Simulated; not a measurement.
# LaAlF4, r2SCAN: a self-consistent calculation at fixed positions

Program: an electronic-structure code (development build), plane waves with its own PAW datasets. The cell is a known structure type with other elements put in, at an estimated volume. It was generated, and needn't be a real material.

## Input

Lengths are in Å, energies in eV and positions fractional. Keys for the starting density, mixing and convergence are left out.

```yaml
crystal:
  lattice:
    - [3.754755, 0.0, 0.0]
    - [0.0, 3.754755, 0.0]
    - [0.0, 0.0, 6.59922]
  atoms:
    - { symbol: La, position: [0.5, 0.5, 0.5] }
    - { symbol: Al, position: [0.0, 0.0, 0.0] }
    - { symbol: F, position: [0.5, 0.0, 0.0] }
    - { symbol: F, position: [0.0, 0.5, 0.0] }
    - { symbol: F, position: [0.0, 0.0, 0.2737] }
    - { symbol: F, position: [0.0, 0.0, 0.7263] }
kpoints:
  mp_grid: { grid: [5, 5, 3], shift: [0.0, 0.0, 0.5] }
magnetization:
  spin_polarized: false
scf:
  occupations: { method: fermi_dirac }
  lower_state_search: "off"
hamiltonian:
  pseudopotentials: { kind: paw }
  xc: r2scan
basis:
  ecutwfc: 500
```

## Result

- Free energy: -10051.6248 eV per cell, -1675.2708 eV per atom (its zero depends on the PAW datasets)
- Energy extrapolated to zero smearing: -10051.5651 eV per cell
- Valence electrons: 42
- k-points at the start of the run: 12
- Spin: not polarised

Electrons near each atom are the smooth valence density's integral over a sphere (radii in Å: La 1.40, Al 1.40, F 0.96). The spheres may overlap, only waves up to 11 Å⁻¹ are summed, and the values aren't ionic charges.

| Atom | Electrons |
|---|---|
| La 1 | 8.24 |
| Al 2 | 3.94 |
| F 3 | 6.81 |
| F 4 | 6.81 |
| F 5 | 6.77 |
| F 6 | 6.77 |

Long-wave Fourier components of the smooth valence density, as its integral over the cell times exp(-iG·r), in electrons:

| h k l | d, Å | Re | Im |
|---|---|---|---|
| 0 0 1 | 6.599 | 4.68 | 0.00 |
| 0 1 0 | 3.755 | 7.39 | 0.00 |
| 1 0 0 | 3.755 | 7.39 | 0.00 |
| 0 0 2 | 3.300 | 5.99 | 0.00 |
| 0 1 1 | 3.264 | 3.40 | 0.00 |
| 0 1 -1 | 3.264 | 3.40 | 0.00 |
| 1 0 1 | 3.264 | 3.40 | 0.00 |
| 1 0 -1 | 3.264 | 3.40 | 0.00 |
| 1 1 0 | 2.655 | 3.15 | 0.00 |
| 1 -1 0 | 2.655 | 3.15 | 0.00 |
| 0 1 2 | 2.479 | -12.1 | 0.00 |
| 0 1 -2 | 2.479 | -12.1 | 0.00 |
| 1 0 2 | 2.479 | -12.1 | 0.00 |
| 1 0 -2 | 2.479 | -12.1 | 0.00 |

This state isn't known to be the ground state.
